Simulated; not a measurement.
# Mo4Se4P4Ga, r2SCAN: a self-consistent calculation at fixed positions

Program: an electronic-structure code (development build), plane waves with its own PAW datasets. The cell is a known structure type with other elements put in, at an estimated volume. It was generated, and needn't be a real material.

## Input

Lengths are in Å, energies in eV and positions fractional. Keys for the starting density, mixing and convergence are left out.

```yaml
crystal:
  lattice:
    - [0.0, 4.910583, 4.910583]
    - [4.910583, 0.0, 4.910583]
    - [4.910583, 4.910583, 0.0]
  atoms:
    - { symbol: Mo, position: [0.4025, 0.4025, 0.4025] }
    - { symbol: Mo, position: [0.7925, 0.4025, 0.4025] }
    - { symbol: Mo, position: [0.4025, 0.4025, 0.7925] }
    - { symbol: Mo, position: [0.4025, 0.7925, 0.4025] }
    - { symbol: Se, position: [0.6338, 0.6338, 0.6338] }
    - { symbol: Se, position: [0.0986, 0.6338, 0.6338] }
    - { symbol: Se, position: [0.6338, 0.6338, 0.0986] }
    - { symbol: Se, position: [0.6338, 0.0986, 0.6338] }
    - { symbol: P, position: [0.1372, 0.1372, 0.1372] }
    - { symbol: P, position: [0.5884, 0.1372, 0.1372] }
    - { symbol: P, position: [0.1372, 0.1372, 0.5884] }
    - { symbol: P, position: [0.1372, 0.5884, 0.1372] }
    - { symbol: Ga, position: [0.0, 0.0, 0.0] }
kpoints:
  mp_grid: { grid: [3, 3, 3], shift: [0.0, 0.0, 0.0] }
magnetization:
  spin_polarized: false
scf:
  occupations: { method: cold, width: 0.0283 }
  lower_state_search: "off"
hamiltonian:
  pseudopotentials: { kind: paw }
  xc: r2scan
basis:
  ecutwfc: 500
```

## Result

- Free energy: -48611.3891 eV per cell, -3739.3376 eV per atom (its zero depends on the PAW datasets)
- Energy extrapolated to zero smearing: -48611.3883 eV per cell
- Valence electrons: 153
- k-points at the start of the run: 4
- Spin: not polarised

Electrons near each atom are the smooth valence density's integral over a sphere (radii in Å: Mo 1.40, Se 1.40, P 1.39, Ga 1.40). The spheres may overlap, only waves up to 11 Å⁻¹ are summed, and the values aren't ionic charges.

| Atom | Electrons |
|---|---|
| Mo 1 | 13.21 |
| Mo 2 | 13.21 |
| Mo 3 | 13.21 |
| Mo 4 | 13.21 |
| Se 5 | 15.58 |
| Se 6 | 15.58 |
| Se 7 | 15.58 |
| Se 8 | 15.58 |
| P 9 | 4.46 |
| P 10 | 4.46 |
| P 11 | 4.46 |
| P 12 | 4.46 |
| Ga 13 | 12.27 |

Long-wave Fourier components of the smooth valence density, as its integral over the cell times exp(-iG·r), in electrons:

| h k l | d, Å | Re | Im |
|---|---|---|---|
| 0 0 1 | 5.670 | -26.7 | 7.95 |
| 0 1 0 | 5.670 | -26.7 | 7.95 |
| 1 0 0 | 5.670 | -26.7 | 7.95 |
| 1 1 1 | 5.670 | -26.7 | -7.95 |
| 0 1 1 | 4.911 | 18.0 | 0.00 |
| 1 0 1 | 4.911 | 18.0 | 0.00 |
| 1 1 0 | 4.911 | 18.0 | 0.00 |
| 1 2 1 | 3.472 | 14.5 | 0.00 |
| 2 1 1 | 3.472 | 14.5 | 0.00 |
| 0 1 -1 | 3.472 | 14.5 | 0.00 |
| 1 0 -1 | 3.472 | 14.5 | 0.00 |
| 1 1 2 | 3.472 | 14.5 | 0.00 |
| 1 -1 0 | 3.472 | 14.5 | 0.00 |
| 0 1 2 | 2.961 | 27.5 | 2.09 |

This state isn't known to be the ground state.
